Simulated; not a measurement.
# Si2FeRuAs2Mn2O7, r2SCAN: a self-consistent calculation at fixed positions

Program: an electronic-structure code (development build), plane waves with its own PAW datasets. The cell is a stack of two films. It was generated, and needn't be a real material.

## Input

Lengths are in Å, energies in eV and positions fractional. Keys for the starting density, mixing and convergence are left out.

```yaml
crystal:
  lattice:
    - [4.409757, 0.027367, 0.07317]
    - [0.335493, -4.670294, -0.113167]
    - [0.159826, 0.242178, 9.78768]
  atoms:
    - { symbol: Si, position: [0.359034, 0.492725, 0.163679] }
    - { symbol: Si, position: [0.88485, 0.978237, 0.166896] }
    - { symbol: Fe, position: [0.893379, 0.511178, 0.047437] }
    - { symbol: Ru, position: [0.353849, 0.008118, 0.051899] }
    - { symbol: As, position: [0.530509, 0.506529, 0.481968] }
    - { symbol: As, position: [0.834368, 0.806655, 0.772498] }
    - { symbol: Mn, position: [0.110938, 0.063065, 0.442385] }
    - { symbol: Mn, position: [0.26114, 0.275419, 0.845699] }
    - { symbol: O, position: [0.808597, 0.39079, 0.382238] }
    - { symbol: O, position: [0.545167, 0.929999, 0.889686] }
    - { symbol: O, position: [0.687447, 0.636982, 0.626777] }
    - { symbol: O, position: [0.327418, 0.710572, 0.377921] }
    - { symbol: O, position: [0.998194, 0.054944, 0.686068] }
    - { symbol: O, position: [0.036235, 0.631768, 0.878709] }
    - { symbol: O, position: [0.371297, 0.335711, 0.591237] }
kpoints:
  mp_grid: { grid: [4, 4, 2], shift: [0.5, 0.0, 0.5] }
magnetization:
  spin_polarized: false
scf:
  occupations: { method: fermi_dirac, width: 0.0122 }
  lower_state_search: "off"
hamiltonian:
  pseudopotentials: { kind: paw }
  xc: r2scan
basis:
  ecutwfc: 500
```

## Result

- Free energy: -33153.7026 eV per cell, -2210.2468 eV per atom (its zero depends on the PAW datasets)
- Energy extrapolated to zero smearing: -33153.7024 eV per cell
- Valence electrons: 142
- k-points at the start of the run: 16
- Spin: not polarised

Electrons near each atom are the smooth valence density's integral over a sphere (radii in Å: Si 1.40, Fe 1.40, Ru 1.40, As 1.40, Mn 1.40, O 0.95). The spheres may overlap, only waves up to 11 Å⁻¹ are summed, and the values aren't ionic charges.

| Atom | Electrons |
|---|---|
| Si 1 | 3.17 |
| Si 2 | 3.25 |
| Fe 3 | 15.91 |
| Ru 4 | 15.69 |
| As 5 | 17.87 |
| As 6 | 16.80 |
| Mn 7 | 14.28 |
| Mn 8 | 14.62 |
| O 9 | 5.89 |
| O 10 | 5.96 |
| O 11 | 5.94 |
| O 12 | 5.84 |
| O 13 | 5.78 |
| O 14 | 5.99 |
| O 15 | 5.95 |

Long-wave Fourier components of the smooth valence density, as its integral over the cell times exp(-iG·r), in electrons:

| h k l | d, Å | Re | Im |
|---|---|---|---|
| 0 0 1 | 9.774 | 4.16 | 16.2 |
| 0 0 2 | 4.887 | 25.0 | 13.6 |
| 0 1 0 | 4.668 | -4.62 | 0.56 |
| 1 0 0 | 4.398 | 5.49 | -7.76 |
| 0 1 -1 | 4.296 | 11.0 | -0.59 |
| 0 1 1 | 4.133 | 3.27 | 8.47 |
| 1 0 1 | 4.066 | 4.00 | 2.14 |
| 1 0 -1 | 3.958 | 13.1 | -6.18 |
| 0 1 -2 | 3.463 | -13.3 | -11.1 |
| 1 0 2 | 3.330 | 0.79 | -6.12 |
| 1 1 0 | 3.313 | -17.1 | -17.8 |
| 0 1 2 | 3.294 | -8.83 | -5.80 |
| 0 0 3 | 3.258 | -9.66 | -31.5 |
| 1 0 -2 | 3.212 | -22.2 | -12.9 |

This state isn't known to be the ground state.
